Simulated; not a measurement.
# Re4Ga4Si4, PBE: a self-consistent calculation at fixed positions

Program: an electronic-structure code (development build), plane waves with its own PAW datasets. The cell is disordered. It was generated, and needn't be a real material.

## Input

Lengths are in Å, energies in eV and positions fractional. Keys for the starting density, mixing and convergence are left out.

```yaml
crystal:
  lattice:
    - [6.049571, -0.140195, 0.382056]
    - [-1.04622, 6.385995, 0.292451]
    - [-0.364926, -0.175978, 4.643611]
  atoms:
    - { symbol: Re, position: [0.560453, 0.678692, 0.796628] }
    - { symbol: Re, position: [0.528793, 0.118749, 0.699555] }
    - { symbol: Re, position: [0.866643, 0.474504, 0.539181] }
    - { symbol: Re, position: [0.094279, 0.284804, 0.135739] }
    - { symbol: Ga, position: [0.253904, 0.373892, 0.635764] }
    - { symbol: Ga, position: [0.848841, 0.95354, 0.507358] }
    - { symbol: Ga, position: [0.335996, 0.63791, 0.267018] }
    - { symbol: Ga, position: [0.973076, 0.632042, 0.035182] }
    - { symbol: Si, position: [0.866289, 0.949336, 0.002726] }
    - { symbol: Si, position: [0.178666, 0.936605, 0.28537] }
    - { symbol: Si, position: [0.54432, 0.975043, 0.205471] }
    - { symbol: Si, position: [0.60308, 0.329248, 0.145749] }
kpoints:
  mp_grid: { grid: [3, 3, 4], shift: [0.5, 0.0, 0.5] }
magnetization:
  spin_polarized: false
scf:
  occupations: { method: fermi_dirac }
  lower_state_search: "off"
hamiltonian:
  pseudopotentials: { kind: paw }
  xc: pbe
basis:
  ecutwfc: 420
```

## Result

- Free energy: -61138.1330 eV per cell, -5094.8444 eV per atom (its zero depends on the PAW datasets)
- Energy extrapolated to zero smearing: -61137.9867 eV per cell
- Valence electrons: 128
- k-points at the start of the run: 18
- Spin: not polarised

Electrons near each atom are the smooth valence density's integral over a sphere (radii in Å: Re 1.40, Ga 1.40, Si 1.40). The spheres may overlap, only waves up to 11 Å⁻¹ are summed, and the values aren't ionic charges.

| Atom | Electrons |
|---|---|
| Re 1 | 13.73 |
| Re 2 | 13.77 |
| Re 3 | 13.68 |
| Re 4 | 13.88 |
| Ga 5 | 12.62 |
| Ga 6 | 12.77 |
| Ga 7 | 12.72 |
| Ga 8 | 12.77 |
| Si 9 | 4.32 |
| Si 10 | 4.01 |
| Si 11 | 4.37 |
| Si 12 | 3.59 |

Long-wave Fourier components of the smooth valence density, as its integral over the cell times exp(-iG·r), in electrons:

| h k l | d, Å | Re | Im |
|---|---|---|---|
| 0 1 0 | 6.370 | -17.1 | 0.73 |
| 1 0 0 | 5.963 | 4.81 | 1.27 |
| 1 -1 0 | 4.808 | 0.85 | 18.1 |
| 0 0 1 | 4.660 | -8.51 | 5.04 |
| 1 1 0 | 4.006 | -18.7 | 8.61 |
| 0 1 1 | 3.794 | 0.13 | 10.2 |
| 0 1 -1 | 3.729 | -10.1 | 5.16 |
| 1 0 -1 | 3.691 | 16.1 | 10.9 |
| 1 0 1 | 3.652 | -8.66 | -24.5 |
| 1 -1 -1 | 3.385 | -9.43 | -10.2 |
| 1 -1 1 | 3.309 | 3.90 | 1.70 |
| 0 2 0 | 3.185 | 3.35 | -10.1 |
| 1 -2 0 | 3.048 | 5.63 | -1.51 |
| 1 1 1 | 3.044 | -8.06 | -20.9 |

This state isn't known to be the ground state.
